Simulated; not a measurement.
# SnTl2, PBE: a self-consistent calculation at fixed positions

Program: an electronic-structure code (development build), plane waves with its own PAW datasets. The cell is a known structure type with other elements put in, then strained and with its atoms displaced. It was generated, and needn't be a real material.

## Input

Lengths are in Å, energies in eV and positions fractional. Keys for the starting density, mixing and convergence are left out.

```yaml
crystal:
  lattice:
    - [1.938979, 3.320401, -0.047001]
    - [-1.90201, 3.299057, -0.096913]
    - [0.08206, -0.136604, 6.574349]
  atoms:
    - { symbol: Sn, position: [0.039688, 0.981116, 0.982005] }
    - { symbol: Tl, position: [0.374168, 0.310368, 0.228545] }
    - { symbol: Tl, position: [0.672402, 0.671685, 0.77738] }
kpoints:
  mp_grid: { grid: [5, 5, 3], shift: [0.5, 0.0, 0.0] }
magnetization:
  spin_polarized: false
scf:
  occupations: { method: fermi_dirac, width: 0.13 }
  lower_state_search: "off"
hamiltonian:
  pseudopotentials: { kind: paw }
  xc: pbe
basis:
  ecutwfc: 420
```

## Result

- Free energy: -28909.1442 eV per cell, -9636.3814 eV per atom (its zero depends on the PAW datasets)
- Energy extrapolated to zero smearing: -28909.1060 eV per cell
- Valence electrons: 40
- k-points at the start of the run: 38
- Spin: not polarised

Electrons near each atom are the smooth valence density's integral over a sphere (radii in Å: Sn 1.40, Tl 1.40). The spheres may overlap, only waves up to 11 Å⁻¹ are summed, and the values aren't ionic charges.

| Atom | Electrons |
|---|---|
| Sn 1 | 12.74 |
| Tl 2 | 11.44 |
| Tl 3 | 11.59 |

Long-wave Fourier components of the smooth valence density, as its integral over the cell times exp(-iG·r), in electrons:

| h k l | d, Å | Re | Im |
|---|---|---|---|
| 0 0 1 | 6.568 | 15.5 | 1.32 |
| 1 0 0 | 3.338 | -0.35 | -0.88 |
| 1 1 0 | 3.307 | 1.47 | -0.48 |
| 0 1 0 | 3.304 | 2.34 | 0.67 |
| 0 0 2 | 3.284 | -5.79 | 2.51 |
| 1 1 -1 | 3.006 | -5.04 | -1.05 |
| 0 1 -1 | 3.005 | 19.6 | 0.90 |
| 1 0 1 | 2.977 | -3.90 | 0.89 |
| 1 0 -1 | 2.975 | 17.1 | -4.09 |
| 1 1 1 | 2.905 | 18.4 | -1.28 |
| 0 1 1 | 2.901 | -5.07 | 1.34 |
| 1 1 -2 | 2.382 | 7.99 | -2.37 |
| 0 1 -2 | 2.382 | 13.3 | -0.03 |
| 1 0 2 | 2.342 | 9.47 | -0.72 |

This state isn't known to be the ground state.
